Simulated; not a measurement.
# AsF6K, PBE: a self-consistent calculation at fixed positions

Program: an electronic-structure code (development build), plane waves with its own PAW datasets. The cell is a known structure type with other elements put in, then strained and with its atoms displaced. It was generated, and needn't be a real material.

## Input

Lengths are in Å, energies in eV and positions fractional. Keys for the starting density, mixing and convergence are left out.

```yaml
crystal:
  lattice:
    - [5.108081, -0.005081, -0.015733]
    - [-0.643485, 5.113893, 0.026521]
    - [-0.653173, -0.705436, 4.998679]
  atoms:
    - { symbol: As, position: [0.996387, 0.993883, 0.988067] }
    - { symbol: F, position: [0.714372, 0.780122, 0.102281] }
    - { symbol: F, position: [0.092874, 0.714448, 0.790679] }
    - { symbol: F, position: [0.799005, 0.10597, 0.720922] }
    - { symbol: F, position: [0.262463, 0.204166, 0.888153] }
    - { symbol: F, position: [0.914794, 0.275348, 0.218761] }
    - { symbol: F, position: [0.214188, 0.902492, 0.283122] }
    - { symbol: K, position: [0.499613, 0.500424, 0.49592] }
kpoints:
  mp_grid: { grid: [4, 4, 4], shift: [0.5, 0.0, 0.0] }
magnetization:
  spin_polarized: false
scf:
  occupations: { method: fermi_dirac }
  lower_state_search: "off"
hamiltonian:
  pseudopotentials: { kind: paw }
  xc: pbe
basis:
  ecutwfc: 420
```

## Result

- Free energy: -11246.1281 eV per cell, -1405.7660 eV per atom (its zero depends on the PAW datasets)
- Energy extrapolated to zero smearing: -11246.1281 eV per cell
- Valence electrons: 66
- k-points at the start of the run: 32
- Spin: not polarised

Electrons near each atom are the smooth valence density's integral over a sphere (radii in Å: As 1.40, F 0.96, K 1.40). The spheres may overlap, only waves up to 11 Å⁻¹ are summed, and the values aren't ionic charges.

| Atom | Electrons |
|---|---|
| As 1 | 15.68 |
| F 2 | 6.65 |
| F 3 | 6.69 |
| F 4 | 6.71 |
| F 5 | 6.71 |
| F 6 | 6.66 |
| F 7 | 6.66 |
| K 8 | 7.76 |

Long-wave Fourier components of the smooth valence density, as its integral over the cell times exp(-iG·r), in electrons:

| h k l | d, Å | Re | Im |
|---|---|---|---|
| 0 1 0 | 5.066 | 16.3 | 0.28 |
| 1 0 0 | 5.012 | 17.7 | -0.30 |
| 0 0 1 | 5.000 | 15.8 | 0.91 |
| 1 -1 0 | 3.849 | 15.6 | 0.64 |
| 1 0 -1 | 3.835 | 15.0 | -1.39 |
| 0 1 -1 | 3.827 | 13.9 | 0.15 |
| 0 1 1 | 3.340 | 18.2 | 1.77 |
| 1 1 0 | 3.332 | 17.5 | -1.38 |
| 1 0 1 | 3.304 | 18.0 | 1.91 |
| 1 -1 -1 | 3.067 | 11.2 | -0.60 |
| 1 1 -1 | 3.049 | 11.3 | -0.72 |
| 1 -1 1 | 3.034 | 11.9 | 0.73 |
| 1 1 1 | 2.560 | -18.3 | 0.76 |
| 0 2 0 | 2.533 | -2.00 | -0.96 |

This state isn't known to be the ground state.
